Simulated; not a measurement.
# NBi, Hartree-Fock: a self-consistent calculation at fixed positions

Program: an electronic-structure code (development build), plane waves with its own PAW datasets. The cell is a known structure type with other elements put in, at an estimated volume. It was generated, and needn't be a real material.

## Input

Lengths are in Å, energies in eV and positions fractional. Keys for the starting density, mixing and convergence are left out.

```yaml
crystal:
  lattice:
    - [0.0, 2.763829, 2.763829]
    - [2.763829, 0.0, 2.763829]
    - [2.763829, 2.763829, 0.0]
  atoms:
    - { symbol: "N", position: [0.0, 0.0, 0.0] }
    - { symbol: Bi, position: [0.5, 0.5, 0.5] }
kpoints:
  mp_grid: { grid: [3, 3, 3], shift: [0, 0, 0] }
magnetization:
  spin_polarized: false
scf:
  occupations: { method: cold, width: 0.0248 }
hamiltonian:
  pseudopotentials: { kind: paw }
  xc: hf
basis:
  ecutwfc: 420
```

## Result

The hybrid ran on the mesh above. Its free energy and density were then corrected to a 6×6×6 mesh, by adding the change that a PBE run showed between the two meshes.

- Free energy: -12633.2148 eV per cell, -6316.6074 eV per atom (its zero depends on the PAW datasets)
- Valence electrons: 20
- k-points at the start of the run: 4
- Spin: not polarised

Electrons near each atom are the smooth valence density's integral over a sphere (radii in Å: N 1.02, Bi 1.40). The spheres may overlap, only waves up to 11 Å⁻¹ are summed, and the values aren't ionic charges.

| Atom | Electrons |
|---|---|
| N 1 | 4.56 |
| Bi 2 | 12.30 |

Long-wave Fourier components of the smooth valence density, as its integral over the cell times exp(-iG·r), in electrons:

| h k l | d, Å | Re | Im |
|---|---|---|---|
| 0 0 1 | 3.191 | -4.59 | 0.00 |
| 0 1 0 | 3.191 | -4.59 | 0.00 |
| 1 0 0 | 3.191 | -4.59 | 0.00 |
| 1 1 1 | 3.191 | -4.59 | 0.00 |
| 0 1 1 | 2.764 | 10.4 | 0.00 |
| 1 0 1 | 2.764 | 10.4 | 0.00 |
| 1 1 0 | 2.764 | 10.4 | 0.00 |
| 0 1 -1 | 1.954 | 6.10 | 0.00 |
| 1 0 -1 | 1.954 | 6.10 | 0.00 |
| 1 1 2 | 1.954 | 6.10 | 0.00 |
| 1 2 1 | 1.954 | 6.10 | 0.00 |
| 1 -1 0 | 1.954 | 6.10 | 0.00 |
| 2 1 1 | 1.954 | 6.10 | 0.00 |
| 0 1 2 | 1.667 | -1.88 | 0.00 |

This state isn't known to be the ground state.
